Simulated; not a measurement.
# Si4Zn4Ba2, a composed functional: a self-consistent calculation at fixed positions

Program: an electronic-structure code (development build), plane waves with its own PAW datasets. The cell is a known structure type with other elements put in, then strained and with its atoms displaced. It was generated, and needn't be a real material.

## Input

Lengths are in Å, energies in eV and positions fractional. Keys for the starting density, mixing and convergence are left out.

```yaml
crystal:
  lattice:
    - [4.426562, -0.021252, 0.017325]
    - [-0.021252, 4.393909, 0.006542]
    - [0.041852, 0.015804, 10.679554]
  atoms:
    - { symbol: Si, position: [0.99527, 0.475753, 0.869513] }
    - { symbol: Si, position: [0.491166, 0.989742, 0.148992] }
    - { symbol: Zn, position: [0.018349, 0.541381, 0.618729] }
    - { symbol: Zn, position: [0.517938, 0.994032, 0.367846] }
    - { symbol: Ba, position: [0.96589, 0.503183, 0.253484] }
    - { symbol: Ba, position: [0.476278, 0.995295, 0.750147] }
    - { symbol: Si, position: [0.996594, 0.982065, 0.484499] }
    - { symbol: Si, position: [0.518181, 0.539723, 0.506323] }
    - { symbol: Zn, position: [0.003298, 0.987495, 0.994371] }
    - { symbol: Zn, position: [0.525666, 0.481359, 0.98581] }
kpoints:
  mp_grid: { grid: [4, 4, 2], shift: [0.5, 0.0, 0.5] }
magnetization:
  spin_polarized: false
scf:
  occupations: { method: fermi_dirac }
  lower_state_search: "off"
hamiltonian:
  pseudopotentials: { kind: paw }
  xc:
    exchange: { pbe: { weight: 1.0, kappa: 0.663, mu: 0.2382 } }
    correlation: lyp
basis:
  ecutwfc: 420
```

## Result

- Free energy: -27770.2795 eV per cell, -2777.0279 eV per atom (its zero depends on the PAW datasets)
- Energy extrapolated to zero smearing: -27770.2455 eV per cell
- Valence electrons: 84
- k-points at the start of the run: 16
- Spin: not polarised

Electrons near each atom are the smooth valence density's integral over a sphere (radii in Å: Si 1.40, Zn 1.40, Ba 1.40). The spheres may overlap, only waves up to 11 Å⁻¹ are summed, and the values aren't ionic charges.

| Atom | Electrons |
|---|---|
| Si 1 | 3.36 |
| Si 2 | 3.25 |
| Zn 3 | 11.46 |
| Zn 4 | 11.58 |
| Ba 5 | 7.47 |
| Ba 6 | 7.43 |
| Si 7 | 3.27 |
| Si 8 | 3.26 |
| Zn 9 | 11.28 |
| Zn 10 | 11.30 |

Long-wave Fourier components of the smooth valence density, as its integral over the cell times exp(-iG·r), in electrons:

| h k l | d, Å | Re | Im |
|---|---|---|---|
| 0 0 1 | 10.679 | 4.01 | 0.25 |
| 0 0 2 | 5.340 | 11.4 | 3.32 |
| 1 0 0 | 4.426 | 0.10 | 2.00 |
| 0 1 0 | 4.394 | 0.42 | 3.46 |
| 1 0 1 | 4.100 | 2.90 | 6.72 |
| 1 0 -1 | 4.078 | -3.60 | -4.54 |
| 0 1 1 | 4.068 | -0.73 | -10.2 |
| 0 1 -1 | 4.059 | 1.39 | 3.60 |
| 0 0 3 | 3.560 | 25.3 | 5.31 |
| 1 0 2 | 3.421 | -0.34 | -14.2 |
| 0 1 2 | 3.398 | 0.78 | 14.1 |
| 1 0 -2 | 3.395 | 4.58 | 16.2 |
| 0 1 -2 | 3.388 | -4.11 | -13.8 |
| 1 -1 0 | 3.134 | -7.32 | -4.26 |

This state isn't known to be the ground state.
